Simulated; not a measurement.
# O, PBE: a self-consistent calculation at fixed positions

Program: an electronic-structure code (development build), plane waves with its own PAW datasets. The system is an isolated atom, molecule or cluster in a periodic box.

## Input

Lengths are in Å, energies in eV and positions fractional. Keys for the starting density, mixing and convergence are left out.

```yaml
crystal:
  lattice:
    - [10.297489, 0.0, 0.0]
    - [0.0, 11.864287, 0.0]
    - [0.0, 0.0, 11.394474]
  atoms:
    - { symbol: O, position: [0.059197, 0.949189, 0.088493] }
kpoints:
  mp_grid: { grid: [1, 1, 1], shift: [0.0, 0.0, 0.0] }
magnetization:
  spin_polarized: false
scf:
  occupations: { method: gaussian, width: 0.2194 }
  lower_state_search: "off"
hamiltonian:
  pseudopotentials: { kind: paw }
  xc: pbe
basis:
  ecutwfc: 420
```

## Result

- Free energy: -560.2958 eV per cell, -560.2958 eV per atom (its zero depends on the PAW datasets)
- Energy extrapolated to zero smearing: -560.1265 eV per cell
- Valence electrons: 6
- k-points at the start of the run: 1
- Spin: not polarised

Electrons near each atom are the smooth valence density's integral over a sphere (radii in Å: O 0.95). The spheres may overlap, only waves up to 11 Å⁻¹ are summed, and the values aren't ionic charges.

| Atom | Electrons |
|---|---|
| O 1 | 5.00 |

Long-wave Fourier components of the smooth valence density, as its integral over the cell times exp(-iG·r), in electrons:

| h k l | d, Å | Re | Im |
|---|---|---|---|
| 0 1 0 | 11.864 | 5.55 | 1.84 |
| 0 0 1 | 11.395 | 4.96 | -3.08 |
| 1 0 0 | 10.297 | 5.40 | -2.11 |
| 0 1 1 | 8.218 | 5.53 | -1.34 |
| 0 1 -1 | 8.218 | 3.65 | 4.37 |
| 1 1 0 | 7.777 | 5.65 | -0.30 |
| 1 -1 0 | 7.777 | 4.36 | -3.61 |
| 1 0 1 | 7.640 | 3.39 | -4.52 |
| 1 0 -1 | 7.640 | 5.55 | 1.03 |
| 1 1 1 | 6.423 | 4.52 | -3.15 |
| 1 1 -1 | 6.423 | 4.83 | 2.66 |
| 1 -1 1 | 6.423 | 1.75 | -5.22 |
| 1 -1 -1 | 6.423 | 5.46 | -0.74 |
| 0 2 0 | 5.932 | 4.36 | 3.24 |

This state isn't known to be the ground state.
